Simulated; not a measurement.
# ZnCCo3, r2SCAN: a self-consistent calculation at fixed positions

Program: an electronic-structure code (development build), plane waves with its own PAW datasets. The cell is a known structure type with other elements put in, then strained and with its atoms displaced. It was generated, and needn't be a real material.

## Input

Lengths are in Å, energies in eV and positions fractional. Keys for the starting density, mixing and convergence are left out.

```yaml
crystal:
  lattice:
    - [3.777038, 0.075709, -0.019384]
    - [0.075709, 3.868296, 0.007326]
    - [-0.019384, 0.007326, 3.638215]
  atoms:
    - { symbol: Zn, position: [0.991637, 0.002859, 0.997894] }
    - { symbol: C, position: [0.493019, 0.498831, 0.498644] }
    - { symbol: Co, position: [0.004109, 0.499439, 0.492472] }
    - { symbol: Co, position: [0.493607, 0.996721, 0.512346] }
    - { symbol: Co, position: [0.500018, 0.496298, 0.988132] }
kpoints:
  mp_grid: { grid: [5, 5, 5], shift: [0.5, 0.0, 0.0] }
magnetization:
  spin_polarized: false
scf:
  occupations: { method: fermi_dirac }
  lower_state_search: "off"
hamiltonian:
  pseudopotentials: { kind: paw }
  xc: r2scan
basis:
  ecutwfc: 500
```

## Result

- Free energy: -18971.0685 eV per cell, -3794.2137 eV per atom (its zero depends on the PAW datasets)
- Energy extrapolated to zero smearing: -18970.9864 eV per cell
- Valence electrons: 67
- k-points at the start of the run: 63
- Spin: not polarised

Electrons near each atom are the smooth valence density's integral over a sphere (radii in Å: Zn 1.40, C 1.06, Co 1.39). The spheres may overlap, only waves up to 11 Å⁻¹ are summed, and the values aren't ionic charges.

| Atom | Electrons |
|---|---|
| Zn 1 | 11.47 |
| C 2 | 4.35 |
| Co 3 | 17.34 |
| Co 4 | 17.21 |
| Co 5 | 17.57 |

Long-wave Fourier components of the smooth valence density, as its integral over the cell times exp(-iG·r), in electrons:

| h k l | d, Å | Re | Im |
|---|---|---|---|
| 0 1 0 | 3.866 | -7.37 | -0.28 |
| 1 0 0 | 3.775 | -7.30 | -0.55 |
| 0 0 1 | 3.638 | -7.15 | 1.56 |
| 1 1 0 | 2.756 | -1.91 | 0.21 |
| 0 1 1 | 2.655 | -1.88 | 0.10 |
| 1 -1 0 | 2.649 | -1.95 | 0.48 |
| 0 1 -1 | 2.644 | -1.88 | -1.31 |
| 1 0 -1 | 2.633 | -1.97 | 3.52 |
| 1 0 1 | 2.606 | -1.94 | -0.94 |
| 1 1 -1 | 2.202 | 36.3 | 0.24 |
| 1 1 1 | 2.192 | 36.2 | 1.33 |
| 1 -1 -1 | 2.152 | 35.7 | -0.46 |
| 1 -1 1 | 2.131 | 35.5 | 0.61 |
| 0 2 0 | 1.933 | 35.2 | 0.67 |

This state isn't known to be the ground state.
